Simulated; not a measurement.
# As2Ta2Eu2, r2SCAN: a self-consistent calculation at fixed positions

Program: an electronic-structure code (development build), plane waves with its own PAW datasets. The cell is a known structure type with other elements put in, then strained and with its atoms displaced. It was generated, and needn't be a real material.

## Input

Lengths are in Å, energies in eV and positions fractional. Keys for the starting density, mixing and convergence are left out.

```yaml
crystal:
  lattice:
    - [4.508053, -0.000745, -0.005762]
    - [-0.000745, 4.504127, 0.006997]
    - [-0.009695, 0.011772, 7.57275]
  atoms:
    - { symbol: As, position: [0.982617, 0.517268, 0.210558] }
    - { symbol: As, position: [0.553429, 0.993961, 0.821788] }
    - { symbol: Ta, position: [0.023956, 0.942828, 0.032689] }
    - { symbol: Ta, position: [0.524242, 0.413209, 0.96856] }
    - { symbol: Eu, position: [0.969371, 0.482191, 0.640533] }
    - { symbol: Eu, position: [0.499526, 0.01877, 0.388582] }
kpoints:
  mp_grid: { grid: [4, 4, 3], shift: [0.0, 0.0, 0.5] }
magnetization:
  spin_polarized: false
scf:
  occupations: { method: fermi_dirac, width: 0.0745 }
  lower_state_search: standard
hamiltonian:
  pseudopotentials: { kind: paw }
  xc: r2scan
basis:
  ecutwfc: 500
```

## Result

- Free energy: -47163.5722 eV per cell, -7860.5954 eV per atom (its zero depends on the PAW datasets)
- Energy extrapolated to zero smearing: -47163.4540 eV per cell
- Valence electrons: 90
- k-points at the start of the run: 26
- Spin: not polarised

Electrons near each atom are the smooth valence density's integral over a sphere (radii in Å: As 1.40, Ta 1.40, Eu 1.40). The spheres may overlap, only waves up to 11 Å⁻¹ are summed, and the values aren't ionic charges.

| Atom | Electrons |
|---|---|
| As 1 | 14.29 |
| As 2 | 14.58 |
| Ta 3 | 11.15 |
| Ta 4 | 11.30 |
| Eu 5 | 14.73 |
| Eu 6 | 14.68 |

Long-wave Fourier components of the smooth valence density, as its integral over the cell times exp(-iG·r), in electrons:

| h k l | d, Å | Re | Im |
|---|---|---|---|
| 0 0 1 | 7.573 | 10.9 | 0.90 |
| 1 0 0 | 4.508 | 0.38 | 7.90 |
| 0 1 0 | 4.504 | 0.77 | -2.72 |
| 1 0 -1 | 3.878 | 4.23 | 8.72 |
| 0 1 1 | 3.876 | 3.85 | 3.08 |
| 1 0 1 | 3.869 | -4.85 | -7.54 |
| 0 1 -1 | 3.866 | -0.99 | -1.25 |
| 0 0 2 | 3.786 | -2.42 | 3.53 |
| 1 -1 0 | 3.187 | -28.7 | -8.47 |
| 1 1 0 | 3.186 | -26.9 | 5.46 |
| 1 -1 -1 | 2.942 | 22.2 | -4.49 |
| 1 1 1 | 2.937 | 18.1 | 6.09 |
| 1 1 -1 | 2.936 | 18.0 | 5.92 |
| 1 -1 1 | 2.933 | 11.4 | -5.11 |

This state isn't known to be the ground state.
